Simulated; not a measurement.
# Te6, PBEsol with spin-orbit coupling: a self-consistent calculation at fixed positions

Program: an electronic-structure code (development build), plane waves with its own PAW datasets. The cell is a known structure type with other elements put in, at an estimated volume. It was generated, and needn't be a real material.

## Input

Lengths are in Å, energies in eV and positions fractional. Keys for the starting density, mixing and convergence are left out.

```yaml
crystal:
  lattice:
    - [6.262395, 3.615599, 1.638402]
    - [-6.262395, 3.615599, 1.638402]
    - [0.0, -7.231187, 1.638402]
  atoms:
    - { symbol: Te, position: [0.5845, 0.351, 0.2465] }
    - { symbol: Te, position: [0.2465, 0.5845, 0.351] }
    - { symbol: Te, position: [0.351, 0.2465, 0.5845] }
    - { symbol: Te, position: [0.4155, 0.649, 0.7535] }
    - { symbol: Te, position: [0.7535, 0.4155, 0.649] }
    - { symbol: Te, position: [0.649, 0.7535, 0.4155] }
kpoints:
  mp_grid: { grid: [4, 4, 4], shift: [0.5, 0.5, 0.5] }
magnetization:
  noncollinear: true
  spin_orbit: true
scf:
  occupations: { method: fermi_dirac }
hamiltonian:
  pseudopotentials: { kind: paw_fr }
  xc: pbesol
basis:
  ecutwfc: 420
```

## Result

- Free energy: -41419.0972 eV per cell, -6903.1829 eV per atom (its zero depends on the PAW datasets)
- Energy extrapolated to zero smearing: -41419.0969 eV per cell
- Valence electrons: 96
- k-points at the start of the run: 12
- Spin: spinor wavefunctions, with every site's spin moment under 0.01 μB

Electrons near each atom are the smooth valence density's integral over a sphere (radii in Å: Te 1.40). The spheres may overlap, only waves up to 11 Å⁻¹ are summed, and the values aren't ionic charges.

| Atom | Electrons |
|---|---|
| Te 1 | 14.47 |
| Te 2 | 14.47 |
| Te 3 | 14.47 |
| Te 4 | 14.47 |
| Te 5 | 14.47 |
| Te 6 | 14.47 |

Long-wave Fourier components of the smooth valence density, as its integral over the cell times exp(-iG·r), in electrons:

| h k l | d, Å | Re | Im |
|---|---|---|---|
| 0 1 -1 | 6.262 | 10.3 | 0.00 |
| 1 0 -1 | 6.262 | 10.3 | 0.00 |
| 1 -1 0 | 6.262 | 10.3 | 0.00 |
| 0 0 1 | 4.477 | -34.9 | 0.00 |
| 0 1 0 | 4.477 | -34.9 | 0.00 |
| 1 0 0 | 4.477 | -34.9 | 0.00 |
| 1 1 -1 | 3.642 | -7.86 | 0.00 |
| 1 -1 1 | 3.642 | -7.86 | 0.00 |
| 1 -1 -1 | 3.642 | -7.86 | 0.00 |
| 1 -2 1 | 3.616 | -24.7 | 0.00 |
| 2 -1 -1 | 3.616 | -24.7 | 0.00 |
| 1 1 -2 | 3.616 | -24.7 | 0.00 |
| 0 1 -2 | 3.148 | 44.0 | 0.00 |
| 1 0 -2 | 3.148 | 5.69 | 0.00 |

This state isn't known to be the ground state.
